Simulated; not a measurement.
# NdB2Ru3, PBE: a self-consistent calculation at fixed positions

Program: an electronic-structure code (development build), plane waves with its own PAW datasets. The cell is strained, with displaced atoms. It was generated, and needn't be a real material.

## Input

Lengths are in Å, energies in eV and positions fractional. Keys for the starting density, mixing and convergence are left out.

```yaml
crystal:
  lattice:
    - [5.771336, 0.024283, -0.159535]
    - [-2.864638, 4.468384, -0.000125]
    - [-0.08671, -0.05014, 3.069168]
  atoms:
    - { symbol: Nd, position: [0.011487, 0.00063, 0.986356] }
    - { symbol: B, position: [0.329208, 0.681484, 0.017902] }
    - { symbol: B, position: [0.680232, 0.351962, 0.031752] }
    - { symbol: Ru, position: [0.506282, 0.996602, 0.501336] }
    - { symbol: Ru, position: [0.516641, 0.511394, 0.501523] }
    - { symbol: Ru, position: [0.010243, 0.509046, 0.535412] }
kpoints:
  mp_grid: { grid: [4, 4, 6], shift: [0.0, 0.5, 0.5] }
magnetization:
  spin_polarized: false
scf:
  occupations: { method: fermi_dirac }
  lower_state_search: "off"
hamiltonian:
  pseudopotentials: { kind: paw }
  xc: pbe
basis:
  ecutwfc: 420
```

## Result

- Free energy: -25279.7784 eV per cell, -4213.2964 eV per atom (its zero depends on the PAW datasets)
- Energy extrapolated to zero smearing: -25279.5452 eV per cell
- Valence electrons: 68
- k-points at the start of the run: 48
- Spin: not polarised

Electrons near each atom are the smooth valence density's integral over a sphere (radii in Å: Nd 1.40, B 1.15, Ru 1.40). The spheres may overlap, only waves up to 11 Å⁻¹ are summed, and the values aren't ionic charges.

| Atom | Electrons |
|---|---|
| Nd 1 | 11.70 |
| B 2 | 3.25 |
| B 3 | 3.11 |
| Ru 4 | 15.66 |
| Ru 5 | 15.44 |
| Ru 6 | 15.53 |

Long-wave Fourier components of the smooth valence density, as its integral over the cell times exp(-iG·r), in electrons:

| h k l | d, Å | Re | Im |
|---|---|---|---|
| 1 0 0 | 4.864 | -4.88 | 0.36 |
| 1 -1 0 | 4.831 | -5.29 | -0.42 |
| 0 1 0 | 4.479 | -5.04 | 2.10 |
| 0 0 1 | 3.064 | -19.7 | 2.47 |
| 2 -1 0 | 2.882 | -0.70 | 0.31 |
| 1 0 -1 | 2.672 | 13.0 | -3.51 |
| 1 1 0 | 2.659 | -1.09 | -1.02 |
| 1 -2 0 | 2.643 | -1.04 | 0.88 |
| 1 -1 -1 | 2.622 | 12.5 | 0.48 |
| 0 1 -1 | 2.570 | 12.3 | 0.09 |
| 1 -1 1 | 2.555 | 11.9 | -1.87 |
| 1 0 1 | 2.519 | 12.5 | 1.24 |
| 0 1 1 | 2.490 | 11.4 | -2.26 |
| 2 0 0 | 2.432 | 26.3 | -3.78 |

This state isn't known to be the ground state.
